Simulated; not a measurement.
# Cu2I2Ge2, r2SCAN: a self-consistent calculation at fixed positions

Program: an electronic-structure code (development build), plane waves with its own PAW datasets. The cell is a known structure type with other elements put in, at an estimated volume. It was generated, and needn't be a real material.

## Input

Lengths are in Å, energies in eV and positions fractional. Keys for the starting density, mixing and convergence are left out.

```yaml
crystal:
  lattice:
    - [4.492459, 0.0, 0.0]
    - [0.0, 4.492459, 0.0]
    - [0.0, 0.0, 7.528136]
  atoms:
    - { symbol: Cu, position: [0.0, 0.0, 0.0] }
    - { symbol: Cu, position: [0.5, 0.5, 0.0] }
    - { symbol: I, position: [0.0, 0.5, 0.33] }
    - { symbol: I, position: [0.5, 0.0, 0.67] }
    - { symbol: Ge, position: [0.0, 0.5, 0.83] }
    - { symbol: Ge, position: [0.5, 0.0, 0.17] }
kpoints:
  mp_grid: { grid: [4, 4, 3], shift: [0.5, 0.5, 0.0] }
magnetization:
  spin_polarized: false
scf:
  occupations: { method: fermi_dirac, width: 0.0642 }
  lower_state_search: "off"
hamiltonian:
  pseudopotentials: { kind: paw }
  xc: r2scan
basis:
  ecutwfc: 500
```

## Result

- Free energy: -36921.6761 eV per cell, -6153.6127 eV per atom (its zero depends on the PAW datasets)
- Energy extrapolated to zero smearing: -36921.6579 eV per cell
- Valence electrons: 100
- k-points at the start of the run: 6
- Spin: not polarised

Electrons near each atom are the smooth valence density's integral over a sphere (radii in Å: Cu 1.40, I 1.40, Ge 1.40). The spheres may overlap, only waves up to 11 Å⁻¹ are summed, and the values aren't ionic charges.

| Atom | Electrons |
|---|---|
| Cu 1 | 18.41 |
| Cu 2 | 18.41 |
| I 3 | 15.01 |
| I 4 | 15.01 |
| Ge 5 | 12.62 |
| Ge 6 | 12.62 |

Long-wave Fourier components of the smooth valence density, as its integral over the cell times exp(-iG·r), in electrons:

| h k l | d, Å | Re | Im |
|---|---|---|---|
| 0 0 1 | 7.528 | 33.7 | 0.00 |
| 0 1 1 | 3.858 | 0.00 | 2.32 |
| 0 1 -1 | 3.858 | 0.00 | -2.32 |
| 1 0 1 | 3.858 | 0.00 | -2.32 |
| 1 0 -1 | 3.858 | 0.00 | 2.32 |
| 0 0 2 | 3.764 | 7.54 | 0.00 |
| 1 1 0 | 3.177 | -11.1 | 0.00 |
| 1 -1 0 | 3.177 | -11.1 | 0.00 |
| 1 1 1 | 2.927 | 29.1 | 0.00 |
| 1 1 -1 | 2.927 | 29.1 | 0.00 |
| 1 -1 1 | 2.927 | 29.1 | 0.00 |
| 1 -1 -1 | 2.927 | 29.1 | 0.00 |
| 0 1 2 | 2.885 | 0.00 | -32.3 |
| 0 1 -2 | 2.885 | 0.00 | 32.3 |

This state isn't known to be the ground state.
